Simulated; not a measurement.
# CdTiO3, B3LYP5: a self-consistent calculation at fixed positions

Program: an electronic-structure code (development build), plane waves with its own PAW datasets. The cell matches entry 1010902 of the Crystallography Open Database, at 1.029 times its volume per atom.

## Input

Lengths are in Å, energies in eV and positions fractional. Keys for the starting density, mixing and convergence are left out.

```yaml
crystal:
  lattice:
    - [3.785722, 0.0, 0.0]
    - [0.0, 3.785722, 0.0]
    - [0.0, 0.0, 3.785722]
  atoms:
    - { symbol: Cd, position: [0.0, 0.0, 0.0] }
    - { symbol: Ti, position: [0.5, 0.5, 0.5] }
    - { symbol: O, position: [0.0, 0.0, 0.5] }
    - { symbol: O, position: [0.5, 0.0, 0.0] }
    - { symbol: O, position: [0.0, 0.5, 0.0] }
kpoints:
  mp_grid: { grid: [3, 3, 3], shift: [0, 0, 0] }
magnetization:
  spin_polarized: false
scf:
  occupations: { method: fermi_dirac }
hamiltonian:
  pseudopotentials: { kind: paw }
  xc: b3lyp5
basis:
  ecutwfc: 420
```

## Result

The hybrid ran on the mesh above. Its free energy and density were then corrected to a 5×5×5 mesh, by adding the change that a BLYP run showed between the two meshes.

- Free energy: -12462.2398 eV per cell, -2492.4480 eV per atom (its zero depends on the PAW datasets)
- Valence electrons: 50
- k-points at the start of the run: 4
- Spin: not polarised

Electrons near each atom are the smooth valence density's integral over a sphere (radii in Å: Cd 1.40, Ti 1.40, O 0.95). The spheres may overlap, only waves up to 11 Å⁻¹ are summed, and the values aren't ionic charges.

| Atom | Electrons |
|---|---|
| Cd 1 | 20.73 |
| Ti 2 | 10.13 |
| O 3 | 5.80 |
| O 4 | 5.80 |
| O 5 | 5.80 |

Long-wave Fourier components of the smooth valence density, as the integral over the cell of the density times exp(-iG·r), in electrons:

| h k l | d, Å | Re | Im |
|---|---|---|---|
| 0 0 1 | 3.786 | 12.0 | 0.00 |
| 0 1 0 | 3.786 | 12.0 | 0.00 |
| 1 0 0 | 3.786 | 12.0 | 0.00 |
| 0 1 1 | 2.677 | 14.7 | 0.00 |
| 0 1 -1 | 2.677 | 14.7 | 0.00 |
| 1 0 1 | 2.677 | 14.7 | 0.00 |
| 1 0 -1 | 2.677 | 14.7 | 0.00 |
| 1 1 0 | 2.677 | 14.7 | 0.00 |
| 1 -1 0 | 2.677 | 14.7 | 0.00 |
| 1 1 1 | 2.186 | -5.33 | 0.00 |
| 1 1 -1 | 2.186 | -5.33 | 0.00 |
| 1 -1 1 | 2.186 | -5.33 | 0.00 |
| 1 -1 -1 | 2.186 | -5.33 | 0.00 |
| 0 0 2 | 1.893 | 21.6 | 0.00 |

This state isn't known to be the ground state.
